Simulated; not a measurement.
# ScNi3Sn, a composed functional: a self-consistent calculation at fixed positions

Program: an electronic-structure code (development build), plane waves with its own PAW datasets. The cell is a crystal's, with a point defect. It was generated, and needn't be a real material.

## Input

Lengths are in Å, energies in eV and positions fractional. Keys for the starting density, mixing and convergence are left out.

```yaml
crystal:
  lattice:
    - [-0.012932, 3.484041, 3.493418]
    - [3.499632, -0.002704, 3.48319]
    - [3.510736, 3.484918, -0.013809]
  atoms:
    - { symbol: Sc, position: [0.998617, 0.003456, 0.005052] }
    - { symbol: Ni, position: [0.608331, 0.63434, 0.635432] }
    - { symbol: Ni, position: [0.124125, 0.631629, 0.621293] }
    - { symbol: Ni, position: [0.64853, 0.123562, 0.599853] }
    - { symbol: Sn, position: [0.234398, 0.265675, 0.242052] }
kpoints:
  mp_grid: { grid: [5, 5, 5], shift: [0.5, 0.0, 0.5] }
magnetization:
  spin_polarized: false
scf:
  occupations: { method: fermi_dirac }
  lower_state_search: "off"
hamiltonian:
  pseudopotentials: { kind: paw }
  xc: { exchange: slater, correlation: lda }
basis:
  ecutwfc: 420
```

## Result

- Free energy: -25289.4977 eV per cell, -5057.8995 eV per atom (its zero depends on the PAW datasets)
- Energy extrapolated to zero smearing: -25289.4304 eV per cell
- Valence electrons: 79
- k-points at the start of the run: 63
- Spin: not polarised

Electrons near each atom are the smooth valence density's integral over a sphere (radii in Å: Sc 1.40, Ni 1.38, Sn 1.40). The spheres may overlap, only waves up to 11 Å⁻¹ are summed, and the values aren't ionic charges.

| Atom | Electrons |
|---|---|
| Sc 1 | 9.46 |
| Ni 2 | 17.64 |
| Ni 3 | 17.66 |
| Ni 4 | 17.64 |
| Sn 5 | 12.24 |

Long-wave Fourier components of the smooth valence density, as its integral over the cell times exp(-iG·r), in electrons:

| h k l | d, Å | Re | Im |
|---|---|---|---|
| 0 0 1 | 4.048 | -25.3 | 20.7 |
| 1 0 0 | 4.047 | -1.35 | 1.25 |
| 0 1 0 | 4.031 | -2.83 | 1.83 |
| 1 1 1 | 4.027 | -3.28 | -1.44 |
| 0 1 1 | 3.512 | -6.65 | -14.6 |
| 1 1 0 | 3.495 | 1.11 | 14.3 |
| 1 0 1 | 3.486 | -1.71 | -16.0 |
| 1 0 -1 | 2.486 | 23.5 | -0.89 |
| 1 -1 0 | 2.475 | -0.29 | 4.83 |
| 1 1 2 | 2.473 | 23.9 | 3.61 |
| 0 1 -1 | 2.469 | 24.1 | 0.15 |
| 1 2 1 | 2.469 | -0.18 | -0.75 |
| 2 1 1 | 2.467 | -0.30 | -1.74 |
| 1 -1 -1 | 2.119 | 15.1 | 9.47 |

This state isn't known to be the ground state.
